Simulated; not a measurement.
# O8CeP, PBE: a self-consistent calculation at fixed positions

Program: an electronic-structure code (development build), plane waves with its own PAW datasets. The system is an isolated atom, molecule or cluster in a periodic box.

## Input

Lengths are in Å, energies in eV and positions fractional. Keys for the starting density, mixing and convergence are left out.

```yaml
crystal:
  lattice:
    - [16.045385, 0.0, 0.0]
    - [0.0, 16.045385, 0.0]
    - [0.0, 0.0, 16.045385]
  atoms:
    - { symbol: O, position: [0.5, 0.5, 0.5] }
    - { symbol: Ce, position: [0.402885999, 0.443923204, 0.576923597] }
    - { symbol: O, position: [0.305765031, 0.499987932, 0.5] }
    - { symbol: O, position: [0.402892967, 0.556064728, 0.653847194] }
    - { symbol: O, position: [0.5, 0.387846408, 0.653847194] }
    - { symbol: O, position: [0.402892967, 0.33178168, 0.5] }
    - { symbol: P, position: [0.577089562, 0.544479486, 0.473255473] }
    - { symbol: O, position: [0.57707911, 0.633480695, 0.5] }
    - { symbol: O, position: [0.305765031, 0.387858476, 0.653847194] }
    - { symbol: O, position: [0.654137319, 0.499987932, 0.5] }
kpoints:
  mp_grid: { grid: [1, 1, 1], shift: [0.0, 0.0, 0.0] }
magnetization:
  spin_polarized: false
scf:
  occupations: { method: fermi_dirac }
  lower_state_search: "off"
hamiltonian:
  pseudopotentials: { kind: paw }
  xc: pbe
basis:
  ecutwfc: 420
```

## Result

- Free energy: -11852.1006 eV per cell, -1185.2101 eV per atom (its zero depends on the PAW datasets)
- Energy extrapolated to zero smearing: -11851.6815 eV per cell
- Valence electrons: 65
- k-points at the start of the run: 1
- Spin: not polarised

Electrons near each atom are the smooth valence density's integral over a sphere (radii in Å: O 0.95, Ce 1.40, P 1.39). The spheres may overlap, only waves up to 11 Å⁻¹ are summed, and the values aren't ionic charges.

| Atom | Electrons |
|---|---|
| O 1 | 5.89 |
| Ce 2 | 9.69 |
| O 3 | 5.25 |
| O 4 | 5.25 |
| O 5 | 5.25 |
| O 6 | 5.25 |
| P 7 | 8.85 |
| O 8 | 5.71 |
| O 9 | 5.25 |
| O 10 | 5.72 |

Long-wave Fourier components of the smooth valence density, as its integral over the cell times exp(-iG·r), in electrons:

| h k l | d, Å | Re | Im |
|---|---|---|---|
| 0 0 1 | 16.045 | -54.7 | 19.4 |
| 0 1 0 | 16.045 | -54.6 | -9.07 |
| 1 0 0 | 16.045 | -47.8 | -14.7 |
| 0 1 1 | 11.346 | 52.6 | -10.1 |
| 0 1 -1 | 11.346 | 39.5 | 22.1 |
| 1 0 1 | 11.346 | 50.9 | -4.26 |
| 1 0 -1 | 11.346 | 29.8 | 23.9 |
| 1 1 0 | 11.346 | 29.6 | 17.5 |
| 1 -1 0 | 11.346 | 49.9 | 5.99 |
| 1 1 1 | 9.264 | -38.1 | -2.58 |
| 1 1 -1 | 9.264 | -11.6 | -20.5 |
| 1 -1 1 | 9.264 | -46.7 | 10.8 |
| 1 -1 -1 | 9.264 | -37.6 | -18.5 |
| 0 0 2 | 8.023 | 32.4 | -23.2 |

This state isn't known to be the ground state.
